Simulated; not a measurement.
# In2Li2O4, a composed functional: a self-consistent calculation at fixed positions

Program: an electronic-structure code (development build), plane waves with its own PAW datasets. The cell is strained, with displaced atoms. It was generated, and needn't be a real material.

## Input

Lengths are in Å, energies in eV and positions fractional. Keys for the starting density, mixing and convergence are left out.

```yaml
crystal:
  lattice:
    - [-0.017928, 4.456731, 0.029001]
    - [4.425874, -0.017928, -0.028976]
    - [2.234907, 2.188439, -4.71775]
  atoms:
    - { symbol: In, position: [0.027208, 0.054036, 0.944483] }
    - { symbol: In, position: [0.762648, 0.268625, 0.504833] }
    - { symbol: Li, position: [0.484334, 0.494163, 0.985266] }
    - { symbol: Li, position: [0.229178, 0.780345, 0.505623] }
    - { symbol: O, position: [0.241372, 0.224577, 0.538902] }
    - { symbol: O, position: [0.964765, 0.484118, 0.064859] }
    - { symbol: O, position: [0.487868, 0.950498, 0.015046] }
    - { symbol: O, position: [0.78498, 0.774374, 0.469505] }
kpoints:
  mp_grid: { grid: [5, 5, 4], shift: [0.0, 0.0, 0.0] }
magnetization:
  spin_polarized: false
scf:
  occupations: { method: cold, width: 0.0937 }
  lower_state_search: "off"
hamiltonian:
  pseudopotentials: { kind: paw }
  xc:
    exchange: { pbe: { weight: 1.0, kappa: 1.029, mu: 0.1163 } }
    correlation: pbe
basis:
  ecutwfc: 420
```

## Result

- Free energy: -13666.0378 eV per cell, -1708.2547 eV per atom (its zero depends on the PAW datasets)
- Energy extrapolated to zero smearing: -13666.0378 eV per cell
- Valence electrons: 56
- k-points at the start of the run: 51
- Spin: not polarised

Electrons near each atom are the smooth valence density's integral over a sphere (radii in Å: In 1.40, Li 1.40, O 0.95). The spheres may overlap, only waves up to 11 Å⁻¹ are summed, and the values aren't ionic charges.

| Atom | Electrons |
|---|---|
| In 1 | 11.72 |
| In 2 | 11.61 |
| Li 3 | 2.88 |
| Li 4 | 2.98 |
| O 5 | 5.71 |
| O 6 | 5.62 |
| O 7 | 5.56 |
| O 8 | 5.58 |

Long-wave Fourier components of the smooth valence density, as the integral over the cell of the density times exp(-iG·r), in electrons:

| h k l | d, Å | Re | Im |
|---|---|---|---|
| 0 0 1 | 4.717 | -0.79 | 1.58 |
| 1 0 0 | 4.050 | 9.25 | 5.94 |
| 0 1 1 | 4.027 | 8.69 | 9.48 |
| 1 0 1 | 4.009 | 6.42 | -6.75 |
| 0 1 0 | 3.987 | 7.24 | -8.97 |
| 1 -1 0 | 3.153 | 0.12 | 0.26 |
| 1 1 1 | 3.128 | 0.20 | -0.82 |
| 1 -1 -1 | 2.644 | 1.02 | -1.19 |
| 1 1 2 | 2.607 | 0.77 | 2.05 |
| 1 1 0 | 2.607 | 0.37 | -6.61 |
| 1 -1 1 | 2.599 | 0.19 | 7.43 |
| 1 0 -1 | 2.585 | -0.13 | -6.25 |
| 0 1 2 | 2.579 | 2.37 | 0.39 |
| 1 0 2 | 2.554 | 2.02 | 5.97 |

This state isn't known to be the ground state.
